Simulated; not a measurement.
# K4Pb2Cd2, PBE: a self-consistent calculation at fixed positions

Program: an electronic-structure code (development build), plane waves with its own PAW datasets. The cell is strained, with displaced atoms. It was generated, and needn't be a real material.

## Input

Lengths are in Å, energies in eV and positions fractional. Keys for the starting density, mixing and convergence are left out.

```yaml
crystal:
  lattice:
    - [-6.645699, -0.072316, -0.012862]
    - [-0.037253, -4.571997, 5.536364]
    - [0.059072, 4.453286, 5.443151]
  atoms:
    - { symbol: K, position: [0.755705, 0.319392, 0.002268] }
    - { symbol: K, position: [0.255977, 0.019326, 0.320058] }
    - { symbol: K, position: [0.743302, 0.961601, 0.693452] }
    - { symbol: K, position: [0.258341, 0.700881, 0.943092] }
    - { symbol: Pb, position: [0.754838, 0.774935, 0.221114] }
    - { symbol: Pb, position: [0.257012, 0.226128, 0.775027] }
    - { symbol: Cd, position: [0.998247, 0.489768, 0.477948] }
    - { symbol: Cd, position: [0.501043, 0.505427, 0.481417] }
kpoints:
  mp_grid: { grid: [3, 3, 3], shift: [0.0, 0.5, 0.0] }
magnetization:
  spin_polarized: false
scf:
  occupations: { method: gaussian, width: 0.0108 }
  lower_state_search: "off"
hamiltonian:
  pseudopotentials: { kind: paw }
  xc: pbe
basis:
  ecutwfc: 420
```

## Result

- Free energy: -46474.2685 eV per cell, -5809.2836 eV per atom (its zero depends on the PAW datasets)
- Energy extrapolated to zero smearing: -46474.2685 eV per cell
- Valence electrons: 104
- k-points at the start of the run: 14
- Spin: not polarised

Electrons near each atom are the smooth valence density's integral over a sphere (radii in Å: K 1.40, Pb 1.40, Cd 1.40). The spheres may overlap, only waves up to 11 Å⁻¹ are summed, and the values aren't ionic charges.

| Atom | Electrons |
|---|---|
| K 1 | 7.82 |
| K 2 | 7.82 |
| K 3 | 7.82 |
| K 4 | 7.82 |
| Pb 5 | 12.05 |
| Pb 6 | 12.03 |
| Cd 7 | 18.66 |
| Cd 8 | 18.65 |

Long-wave Fourier components of the smooth valence density, as its integral over the cell times exp(-iG·r), in electrons:

| h k l | d, Å | Re | Im |
|---|---|---|---|
| 0 1 0 | 7.044 | -23.4 | 0.69 |
| 0 0 1 | 6.899 | -23.3 | -1.76 |
| 1 0 0 | 6.644 | -0.91 | 0.32 |
| 0 1 1 | 5.489 | 42.1 | 4.23 |
| 1 1 0 | 4.868 | -11.8 | -2.66 |
| 1 0 -1 | 4.832 | -11.2 | 2.27 |
| 1 -1 0 | 4.800 | 10.7 | 0.29 |
| 1 0 1 | 4.740 | 11.3 | -0.39 |
| 0 1 -1 | 4.511 | 7.59 | -3.11 |
| 1 -1 -1 | 4.241 | 0.24 | -0.16 |
| 1 1 1 | 4.223 | -0.32 | 2.69 |
| 1 1 -1 | 3.770 | 17.5 | -0.28 |
| 1 -1 1 | 3.695 | -16.8 | -2.08 |
| 0 2 0 | 3.522 | 15.2 | 3.35 |

This state isn't known to be the ground state.
